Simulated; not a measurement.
# S4Eu2Nb2, PBE: a self-consistent calculation at fixed positions

Program: an electronic-structure code (development build), plane waves with its own PAW datasets. The cell is a known structure type with other elements put in, then strained and with its atoms displaced. It was generated, and needn't be a real material.

## Input

Lengths are in Å, energies in eV and positions fractional. Keys for the starting density, mixing and convergence are left out.

```yaml
crystal:
  lattice:
    - [1.662408, 3.292073, -0.083747]
    - [-1.827477, 3.387377, -0.079087]
    - [-0.018045, -0.364083, 14.341207]
  atoms:
    - { symbol: S, position: [0.395075, 0.298327, 0.10799] }
    - { symbol: S, position: [0.678646, 0.701803, 0.645992] }
    - { symbol: S, position: [0.375515, 0.28433, 0.346501] }
    - { symbol: S, position: [0.613285, 0.798237, 0.862735] }
    - { symbol: Eu, position: [0.044791, 0.944673, 0.979676] }
    - { symbol: Eu, position: [0.018152, 0.013169, 0.481322] }
    - { symbol: Nb, position: [0.035159, 0.989003, 0.232391] }
    - { symbol: Nb, position: [0.09404, 0.981721, 0.744996] }
kpoints:
  mp_grid: { grid: [6, 6, 2], shift: [0.5, 0.5, 0.5] }
magnetization:
  spin_polarized: false
scf:
  occupations: { method: fermi_dirac }
  lower_state_search: "off"
hamiltonian:
  pseudopotentials: { kind: paw }
  xc: pbe
basis:
  ecutwfc: 420
```

## Result

- Free energy: -30241.0869 eV per cell, -3780.1359 eV per atom (its zero depends on the PAW datasets)
- Energy extrapolated to zero smearing: -30240.2705 eV per cell
- Valence electrons: 84
- k-points at the start of the run: 36
- Spin: not polarised

Electrons near each atom are the smooth valence density's integral over a sphere (radii in Å: S 1.32, Eu 1.40, Nb 1.40). The spheres may overlap, only waves up to 11 Å⁻¹ are summed, and the values aren't ionic charges.

| Atom | Electrons |
|---|---|
| S 1 | 5.41 |
| S 2 | 5.49 |
| S 3 | 5.42 |
| S 4 | 5.65 |
| Eu 5 | 15.02 |
| Eu 6 | 14.83 |
| Nb 7 | 11.05 |
| Nb 8 | 11.39 |

Long-wave Fourier components of the smooth valence density, as its integral over the cell times exp(-iG·r), in electrons:

| h k l | d, Å | Re | Im |
|---|---|---|---|
| 0 0 1 | 14.328 | 2.44 | 0.84 |
| 0 0 2 | 7.164 | 3.84 | 4.01 |
| 0 0 3 | 4.776 | 0.26 | -1.16 |
| 0 0 4 | 3.582 | 22.9 | 12.0 |
| 1 1 0 | 3.333 | 27.3 | -4.22 |
| 1 1 -1 | 3.283 | -8.17 | 5.92 |
| 1 1 1 | 3.211 | 8.97 | 1.41 |
| 0 1 0 | 3.158 | 32.3 | 3.93 |
| 0 1 -1 | 3.096 | 9.60 | 2.72 |
| 1 1 -2 | 3.081 | 7.49 | 1.43 |
| 0 1 1 | 3.071 | -7.96 | 4.89 |
| 1 0 0 | 3.025 | 23.9 | -8.43 |
| 1 0 -1 | 2.976 | 2.02 | -1.60 |
| 1 1 2 | 2.966 | 6.96 | 5.29 |

This state isn't known to be the ground state.
